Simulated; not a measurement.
# Se, PBE: a self-consistent calculation at fixed positions

Program: an electronic-structure code (development build), plane waves with its own PAW datasets. The system is an isolated atom, molecule or cluster in a periodic box.

## Input

Lengths are in Å, energies in eV and positions fractional. Keys for the starting density, mixing and convergence are left out.

```yaml
crystal:
  lattice:
    - [8.834054, 0.0, 0.0]
    - [0.0, 9.473389, 0.0]
    - [0.0, 0.0, 6.154336]
  atoms:
    - { symbol: Se, position: [0.826919, 0.313087, 0.88811] }
kpoints:
  mp_grid: { grid: [1, 1, 1], shift: [0.0, 0.0, 0.0] }
magnetization:
  spin_polarized: false
scf:
  occupations: { method: fermi_dirac }
  lower_state_search: "off"
hamiltonian:
  pseudopotentials: { kind: paw }
  xc: pbe
basis:
  ecutwfc: 420
```

## Result

- Free energy: -5465.9252 eV per cell, -5465.9252 eV per atom (its zero depends on the PAW datasets)
- Energy extrapolated to zero smearing: -5465.7344 eV per cell
- Valence electrons: 16
- k-points at the start of the run: 1
- Spin: not polarised

Electrons near each atom are the smooth valence density's integral over a sphere (radii in Å: Se 1.40). The spheres may overlap, only waves up to 11 Å⁻¹ are summed, and the values aren't ionic charges.

| Atom | Electrons |
|---|---|
| Se 1 | 14.46 |

Long-wave Fourier components of the smooth valence density, as its integral over the cell times exp(-iG·r), in electrons:

| h k l | d, Å | Re | Im |
|---|---|---|---|
| 0 1 0 | 9.473 | -5.88 | -14.1 |
| 1 0 0 | 8.834 | 7.03 | 13.4 |
| 1 1 0 | 6.461 | 9.20 | -11.1 |
| 1 -1 0 | 6.461 | -14.4 | 1.25 |
| 0 0 1 | 6.154 | 10.9 | 9.26 |
| 0 1 1 | 5.161 | 4.14 | -13.1 |
| 0 1 -1 | 5.161 | -12.2 | -6.23 |
| 1 0 1 | 5.050 | -2.97 | 13.3 |
| 1 0 -1 | 5.050 | 12.6 | 5.12 |
| 0 2 0 | 4.737 | -9.37 | 9.50 |
| 1 1 1 | 4.456 | 12.9 | -2.30 |
| 1 1 -1 | 4.456 | -0.16 | -13.1 |
| 1 -1 1 | 4.456 | -10.7 | -7.56 |
| 1 -1 -1 | 4.456 | -9.21 | 9.29 |

This state isn't known to be the ground state.
